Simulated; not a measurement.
# Se4Pd2Tl2, Hartree-Fock: a self-consistent calculation at fixed positions

Program: an electronic-structure code (development build), plane waves with its own PAW datasets. The cell is a known structure type with other elements put in, at an estimated volume. It was generated, and needn't be a real material.

## Input

Lengths are in Å, energies in eV and positions fractional. Keys for the starting density, mixing and convergence are left out.

```yaml
crystal:
  lattice:
    - [4.040496, 0.0, 0.0]
    - [0.0, 4.349817, 0.0]
    - [0.0, 0.0, 11.599511]
  atoms:
    - { symbol: Se, position: [0.0, 0.5, 0.272] }
    - { symbol: Se, position: [0.5, 0.5, 0.772] }
    - { symbol: Se, position: [0.0, 0.5, 0.728] }
    - { symbol: Se, position: [0.5, 0.5, 0.228] }
    - { symbol: Pd, position: [0.0, 0.0, 0.0] }
    - { symbol: Pd, position: [0.5, 0.0, 0.5] }
    - { symbol: Tl, position: [0.5, 0.5, 0.0] }
    - { symbol: Tl, position: [0.0, 0.5, 0.5] }
kpoints:
  mp_grid: { grid: [3, 3, 1], shift: [0, 0, 0] }
magnetization:
  spin_polarized: false
scf:
  occupations: { method: fermi_dirac }
hamiltonian:
  pseudopotentials: { kind: paw }
  xc: hf
basis:
  ecutwfc: 420
```

## Result

The hybrid ran on the mesh above. Its free energy and density were then corrected to a 5×4×2 mesh, by adding the change that a PBE run showed between the two meshes.

- Free energy: -58158.8542 eV per cell, -7269.8568 eV per atom (its zero depends on the PAW datasets)
- Valence electrons: 126
- k-points at the start of the run: 4
- Spin: not polarised

Electrons near each atom are the smooth valence density's integral over a sphere (radii in Å: Se 1.40, Pd 1.40, Tl 1.40). The spheres may overlap, only waves up to 11 Å⁻¹ are summed, and the values aren't ionic charges.

| Atom | Electrons |
|---|---|
| Se 1 | 15.77 |
| Se 2 | 15.77 |
| Se 3 | 15.77 |
| Se 4 | 15.77 |
| Pd 5 | 17.22 |
| Pd 6 | 17.22 |
| Tl 7 | 11.30 |
| Tl 8 | 11.30 |

Long-wave Fourier components of the smooth valence density, as its integral over the cell times exp(-iG·r), in electrons:

| h k l | d, Å | Re | Im |
|---|---|---|---|
| 0 0 2 | 5.800 | -1.56 | 0.00 |
| 0 1 0 | 4.350 | -41.5 | 0.00 |
| 1 0 1 | 3.816 | 3.71 | 0.00 |
| 1 0 -1 | 3.816 | 3.71 | 0.00 |
| 0 1 2 | 3.480 | 55.7 | 0.00 |
| 0 1 -2 | 3.480 | 55.7 | 0.00 |
| 0 0 4 | 2.900 | 72.4 | 0.00 |
| 1 1 1 | 2.868 | 41.9 | 0.00 |
| 1 1 -1 | 2.868 | 41.9 | 0.00 |
| 1 -1 1 | 2.868 | 41.9 | 0.00 |
| 1 -1 -1 | 2.868 | 41.9 | 0.00 |
| 1 0 3 | 2.793 | 26.3 | 0.00 |
| 1 0 -3 | 2.793 | 26.3 | 0.00 |
| 0 1 4 | 2.413 | -22.5 | 0.00 |

This state isn't known to be the ground state.
